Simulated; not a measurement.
# B4Co2Mo, r2SCAN: a self-consistent calculation at fixed positions

Program: an electronic-structure code (development build), plane waves with its own PAW datasets. The cell is a known structure type with other elements put in, at an estimated volume. It was generated, and needn't be a real material.

## Input

Lengths are in Å, energies in eV and positions fractional. Keys for the starting density, mixing and convergence are left out.

```yaml
crystal:
  lattice:
    - [0.0, 0.0, 2.97335105]
    - [3.11683786, 0.0, 0.0]
    - [1.55841843, 6.32733992, -1.48667603]
  atoms:
    - { symbol: B, position: [0.944, 0.556, 0.888] }
    - { symbol: B, position: [0.056, 0.444, 0.112] }
    - { symbol: B, position: [0.375, 0.625, 0.75] }
    - { symbol: B, position: [0.625, 0.375, 0.25] }
    - { symbol: Co, position: [0.18, 0.82, 0.36] }
    - { symbol: Co, position: [0.82, 0.18, 0.64] }
    - { symbol: Mo, position: [0.5, 0.0, 0.0] }
kpoints:
  mp_grid: { grid: [6, 6, 3], shift: [0.0, 0.5, 0.5] }
magnetization:
  spin_polarized: false
scf:
  occupations: { method: fermi_dirac, width: 0.0128 }
  lower_state_search: "off"
hamiltonian:
  pseudopotentials: { kind: paw }
  xc: r2scan
basis:
  ecutwfc: 500
```

## Result

- Free energy: -15856.0792 eV per cell, -2265.1542 eV per atom (its zero depends on the PAW datasets)
- Energy extrapolated to zero smearing: -15856.0785 eV per cell
- Valence electrons: 60
- k-points at the start of the run: 54
- Spin: not polarised

Electrons near each atom are the smooth valence density's integral over a sphere (radii in Å: B 1.15, Co 1.39, Mo 1.40). The spheres may overlap, only waves up to 11 Å⁻¹ are summed, and the values aren't ionic charges.

| Atom | Electrons |
|---|---|
| B 1 | 4.13 |
| B 2 | 4.13 |
| B 3 | 3.36 |
| B 4 | 3.36 |
| Co 5 | 16.95 |
| Co 6 | 16.95 |
| Mo 7 | 13.59 |

Long-wave Fourier components of the smooth valence density, as its integral over the cell times exp(-iG·r), in electrons:

| h k l | d, Å | Re | Im |
|---|---|---|---|
| 0 0 1 | 6.327 | -4.23 | 0.00 |
| 0 0 2 | 3.164 | 0.77 | 0.00 |
| 0 1 0 | 3.026 | 13.9 | 0.00 |
| 0 1 1 | 3.026 | 13.9 | 0.00 |
| 1 0 0 | 2.894 | 3.86 | 0.00 |
| 1 0 -1 | 2.894 | 3.86 | 0.00 |
| 0 1 -1 | 2.507 | -15.5 | 0.00 |
| 0 1 2 | 2.507 | -15.5 | 0.00 |
| 1 0 1 | 2.430 | -25.2 | 0.00 |
| 1 0 -2 | 2.430 | -25.2 | 0.00 |
| 1 1 0 | 2.151 | 15.2 | 0.00 |
| 1 -1 -1 | 2.151 | 15.2 | 0.00 |
| 0 0 3 | 2.109 | 21.6 | 0.00 |
| 1 1 -1 | 2.037 | -17.8 | 0.00 |

This state isn't known to be the ground state.
